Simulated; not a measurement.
# Se2PrTi, LDA: a self-consistent calculation at fixed positions

Program: an electronic-structure code (development build), plane waves with its own PAW datasets. The cell is a known structure type with other elements put in, at an estimated volume. It was generated, and needn't be a real material.

## Input

Lengths are in Å, energies in eV and positions fractional. Keys for the starting density, mixing and convergence are left out.

```yaml
crystal:
  lattice:
    - [3.858811, 0.0, 0.0]
    - [-1.929406, 3.341832, 0.0]
    - [0.0, -2.227885, 7.300047]
  atoms:
    - { symbol: Se, position: [0.2322, 0.4644, 0.6966] }
    - { symbol: Se, position: [0.7678, 0.5356, 0.3034] }
    - { symbol: Pr, position: [0.5, 0.0, 0.5] }
    - { symbol: Ti, position: [0.0, 0.0, 0.0] }
kpoints:
  mp_grid: { grid: [5, 6, 3], shift: [0.5, 0.5, 0.0] }
magnetization:
  spin_polarized: false
scf:
  occupations: { method: gaussian, width: 0.1123 }
  lower_state_search: "off"
hamiltonian:
  pseudopotentials: { kind: paw }
  xc: lda
basis:
  ecutwfc: 420
```

## Result

- Free energy: -19970.8744 eV per cell, -4992.7186 eV per atom (its zero depends on the PAW datasets)
- Energy extrapolated to zero smearing: -19970.8176 eV per cell
- Valence electrons: 57
- k-points at the start of the run: 45
- Spin: not polarised

Electrons near each atom are the smooth valence density's integral over a sphere (radii in Å: Se 1.40, Pr 1.40, Ti 1.40). The spheres may overlap, only waves up to 11 Å⁻¹ are summed, and the values aren't ionic charges.

| Atom | Electrons |
|---|---|
| Se 1 | 15.27 |
| Se 2 | 15.27 |
| Pr 3 | 10.90 |
| Ti 4 | 10.37 |

Long-wave Fourier components of the smooth valence density, as its integral over the cell times exp(-iG·r), in electrons:

| h k l | d, Å | Re | Im |
|---|---|---|---|
| 0 0 1 | 7.300 | -10.1 | 0.00 |
| 0 0 2 | 3.650 | -3.51 | 0.00 |
| 0 1 -1 | 3.304 | 3.88 | 0.00 |
| 1 -1 0 | 3.304 | 3.88 | 0.00 |
| 1 0 0 | 3.304 | 3.88 | 0.00 |
| 0 1 0 | 3.196 | -8.47 | 0.00 |
| 1 -1 1 | 3.196 | -8.47 | 0.00 |
| 1 0 -1 | 3.196 | -8.47 | 0.00 |
| 0 1 -2 | 2.853 | 31.1 | 0.00 |
| 1 -1 -1 | 2.853 | 31.1 | 0.00 |
| 1 0 1 | 2.853 | 31.1 | 0.00 |
| 0 1 1 | 2.657 | 12.6 | 0.00 |
| 1 -1 2 | 2.657 | 12.6 | 0.00 |
| 1 0 -2 | 2.657 | 12.6 | 0.00 |

This state isn't known to be the ground state.
